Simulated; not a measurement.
# Sb2Ti6B, HSE06: a self-consistent calculation at fixed positions

Program: an electronic-structure code (development build), plane waves with its own PAW datasets. The cell is a known structure type with other elements put in, then strained and with its atoms displaced. It was generated, and needn't be a real material.

## Input

Lengths are in Å, energies in eV and positions fractional. Keys for the starting density, mixing and convergence are left out.

```yaml
crystal:
  lattice:
    - [3.602688, 6.356283, -0.011192]
    - [-3.622632, 6.367798, 0.095302]
    - [-0.05226, 0.023831, 3.542147]
  atoms:
    - { symbol: Sb, position: [0.342067, 0.336009, 0.510135] }
    - { symbol: Sb, position: [0.661994, 0.663111, 0.495102] }
    - { symbol: Ti, position: [0.593349, 0.401488, 0.023903] }
    - { symbol: Ti, position: [0.405847, 0.99325, 0.005468] }
    - { symbol: Ti, position: [0.006281, 0.595002, 0.008518] }
    - { symbol: Ti, position: [0.225597, 0.762874, 0.514374] }
    - { symbol: Ti, position: [0.749349, 0.010074, 0.503126] }
    - { symbol: Ti, position: [0.978577, 0.249585, 0.52506] }
    - { symbol: B, position: [0.00246, 0.996315, 0.004241] }
kpoints:
  mp_grid: { grid: [2, 2, 3], shift: [0, 0, 0] }
magnetization:
  spin_polarized: false
scf:
  occupations: { method: gaussian, width: 0.0152 }
hamiltonian:
  pseudopotentials: { kind: paw }
  xc: hse06
basis:
  ecutwfc: 420
```

## Result

The hybrid ran on the mesh above. Its free energy and density were then corrected to a 3×3×5 mesh, by adding the change that a PBE run showed between the two meshes.

- Free energy: -28131.3909 eV per cell, -3125.7101 eV per atom (its zero depends on the PAW datasets)
- Valence electrons: 105
- k-points at the start of the run: 8
- Spin: not polarised

Electrons near each atom are the smooth valence density's integral over a sphere (radii in Å: Sb 1.40, Ti 1.40, B 1.15). The spheres may overlap, only waves up to 11 Å⁻¹ are summed, and the values aren't ionic charges.

| Atom | Electrons |
|---|---|
| Sb 1 | 13.45 |
| Sb 2 | 13.43 |
| Ti 3 | 10.80 |
| Ti 4 | 10.68 |
| Ti 5 | 10.69 |
| Ti 6 | 10.75 |
| Ti 7 | 10.74 |
| Ti 8 | 10.71 |
| B 9 | 2.56 |

Long-wave Fourier components of the smooth valence density, as its integral over the cell times exp(-iG·r), in electrons:

| h k l | d, Å | Re | Im |
|---|---|---|---|
| 1 1 0 | 6.362 | -2.88 | 1.36 |
| 0 1 0 | 6.289 | -6.27 | -0.43 |
| 1 0 0 | 6.274 | -6.37 | 1.23 |
| 1 2 0 | 3.662 | 4.76 | -2.85 |
| 2 1 0 | 3.653 | 7.27 | 1.32 |
| 1 -1 0 | 3.611 | 1.29 | -2.34 |
| 0 0 1 | 3.541 | -18.3 | 0.51 |
| 2 2 0 | 3.181 | -5.01 | 0.68 |
| 0 2 0 | 3.144 | -1.91 | 1.04 |
| 2 0 0 | 3.137 | -0.57 | -0.79 |
| 0 1 1 | 3.129 | -1.02 | 1.73 |
| 1 1 1 | 3.111 | -3.53 | -0.43 |
| 1 0 -1 | 3.109 | -3.56 | -3.46 |
| 1 1 -1 | 3.076 | -4.10 | -0.58 |

This state isn't known to be the ground state.
